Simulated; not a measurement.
# Tl3AsSe3, PBE: a self-consistent calculation at fixed positions

Program: an electronic-structure code (development build), plane waves with its own PAW datasets. The cell is a known structure type with other elements put in, at an estimated volume. It was generated, and needn't be a real material.

## Input

Lengths are in Å, energies in eV and positions fractional. Keys for the starting density, mixing and convergence are left out.

```yaml
crystal:
  lattice:
    - [6.171127, 0.0, 0.0]
    - [-1.687528, 5.935908, 0.0]
    - [-1.687528, -2.234148, 5.499421]
  atoms:
    - { symbol: Tl, position: [0.9957, 0.9957, 0.6088] }
    - { symbol: Tl, position: [0.6088, 0.9957, 0.9957] }
    - { symbol: Tl, position: [0.9957, 0.6088, 0.9957] }
    - { symbol: As, position: [0.4458, 0.4458, 0.4458] }
    - { symbol: Se, position: [0.431, 0.431, 0.067] }
    - { symbol: Se, position: [0.067, 0.431, 0.431] }
    - { symbol: Se, position: [0.431, 0.067, 0.431] }
kpoints:
  mp_grid: { grid: [4, 4, 4], shift: [0.5, 0.5, 0.5] }
magnetization:
  spin_polarized: false
scf:
  occupations: { method: gaussian, width: 0.0939 }
  lower_state_search: "off"
hamiltonian:
  pseudopotentials: { kind: paw }
  xc: pbe
basis:
  ecutwfc: 420
```

## Result

- Free energy: -55597.6675 eV per cell, -7942.5239 eV per atom (its zero depends on the PAW datasets)
- Energy extrapolated to zero smearing: -55597.6675 eV per cell
- Valence electrons: 102
- k-points at the start of the run: 10
- Spin: not polarised

Electrons near each atom are the smooth valence density's integral over a sphere (radii in Å: Tl 1.40, As 1.40, Se 1.40). The spheres may overlap, only waves up to 11 Å⁻¹ are summed, and the values aren't ionic charges.

| Atom | Electrons |
|---|---|
| Tl 1 | 11.17 |
| Tl 2 | 11.17 |
| Tl 3 | 11.17 |
| As 4 | 14.30 |
| Se 5 | 15.06 |
| Se 6 | 15.06 |
| Se 7 | 15.06 |

Long-wave Fourier components of the smooth valence density, as its integral over the cell times exp(-iG·r), in electrons:

| h k l | d, Å | Re | Im |
|---|---|---|---|
| 0 0 1 | 5.499 | -12.2 | -14.7 |
| 1 0 0 | 5.499 | -12.2 | -14.7 |
| 0 1 0 | 5.499 | -12.2 | -14.7 |
| 1 0 -1 | 4.924 | 3.16 | 0.00 |
| 0 1 -1 | 4.924 | 3.16 | 0.00 |
| 1 -1 0 | 4.924 | 3.16 | 0.00 |
| 1 -1 1 | 3.668 | -3.82 | 2.94 |
| 1 1 -1 | 3.668 | -3.82 | 2.94 |
| 1 -1 -1 | 3.668 | -3.82 | -2.94 |
| 1 0 1 | 3.315 | -12.0 | 24.8 |
| 1 1 0 | 3.315 | -12.0 | 24.8 |
| 0 1 1 | 3.315 | -12.0 | 24.8 |
| 0 1 -2 | 2.942 | -16.3 | -1.87 |
| 1 0 -2 | 2.942 | -16.3 | -1.87 |

This state isn't known to be the ground state.
